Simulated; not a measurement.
# C8Se4Sr2, r2SCAN: a self-consistent calculation at fixed positions

Program: an electronic-structure code (development build), plane waves with its own PAW datasets. The cell is disordered. It was generated, and needn't be a real material.

## Input

Lengths are in Å, energies in eV and positions fractional. Keys for the starting density, mixing and convergence are left out.

```yaml
crystal:
  lattice:
    - [6.9505, 0.779, -0.911447]
    - [-0.990947, 5.643641, 0.723861]
    - [0.256013, 0.600853, 7.370976]
  atoms:
    - { symbol: C, position: [0.205134, 0.458787, 0.725127] }
    - { symbol: C, position: [0.901496, 0.481278, 0.783067] }
    - { symbol: C, position: [0.802111, 0.138786, 0.715937] }
    - { symbol: C, position: [0.802679, 0.581788, 0.214775] }
    - { symbol: Se, position: [0.026315, 0.731522, 0.46281] }
    - { symbol: Se, position: [0.977503, 0.218052, 0.238087] }
    - { symbol: Se, position: [0.559835, 0.165192, 0.451874] }
    - { symbol: Se, position: [0.608544, 0.607519, 0.569715] }
    - { symbol: Sr, position: [0.547968, 0.278066, 0.988717] }
    - { symbol: Sr, position: [0.099798, 0.860758, 0.965595] }
    - { symbol: C, position: [0.215483, 0.142493, 0.512053] }
    - { symbol: C, position: [0.257759, 0.520407, 0.311672] }
    - { symbol: C, position: [0.48937, 0.720474, 0.142625] }
    - { symbol: C, position: [0.71959, 0.897112, 0.295129] }
kpoints:
  mp_grid: { grid: [3, 3, 3], shift: [0.5, 0.0, 0.0] }
magnetization:
  spin_polarized: false
scf:
  occupations: { method: fermi_dirac, width: 0.1025 }
  lower_state_search: "off"
hamiltonian:
  pseudopotentials: { kind: paw }
  xc: r2scan
basis:
  ecutwfc: 500
```

## Result

- Free energy: -31000.0644 eV per cell, -2214.2903 eV per atom (its zero depends on the PAW datasets)
- Energy extrapolated to zero smearing: -30999.9058 eV per cell
- Valence electrons: 116
- k-points at the start of the run: 14
- Spin: not polarised

Electrons near each atom are the smooth valence density's integral over a sphere (radii in Å: C 1.06, Se 1.40, Sr 1.40). The spheres may overlap, only waves up to 11 Å⁻¹ are summed, and the values aren't ionic charges.

| Atom | Electrons |
|---|---|
| C 1 | 3.03 |
| C 2 | 3.10 |
| C 3 | 3.06 |
| C 4 | 3.09 |
| Se 5 | 14.63 |
| Se 6 | 14.76 |
| Se 7 | 14.67 |
| Se 8 | 14.66 |
| Sr 9 | 7.92 |
| Sr 10 | 7.90 |
| C 11 | 2.99 |
| C 12 | 3.03 |
| C 13 | 3.10 |
| C 14 | 3.16 |

Long-wave Fourier components of the smooth valence density, as its integral over the cell times exp(-iG·r), in electrons:

| h k l | d, Å | Re | Im |
|---|---|---|---|
| 0 0 1 | 7.234 | -27.8 | -16.1 |
| 1 0 0 | 7.014 | 5.37 | 13.7 |
| 0 1 0 | 5.650 | -5.89 | -3.74 |
| 1 0 -1 | 5.227 | 5.17 | 1.87 |
| 0 1 1 | 4.939 | -3.21 | -15.8 |
| 1 0 1 | 4.864 | 7.66 | -17.4 |
| 1 -1 0 | 4.539 | -0.03 | -11.8 |
| 1 1 0 | 4.273 | 8.85 | 7.28 |
| 1 -1 -1 | 4.250 | -11.8 | 4.68 |
| 0 1 -1 | 4.087 | 11.9 | 0.84 |
| 1 1 1 | 3.855 | 6.99 | -8.72 |
| 0 0 2 | 3.617 | 15.0 | 2.48 |
| 1 -1 1 | 3.537 | 7.88 | 10.9 |
| 1 1 -1 | 3.525 | 9.59 | -9.78 |

This state isn't known to be the ground state.
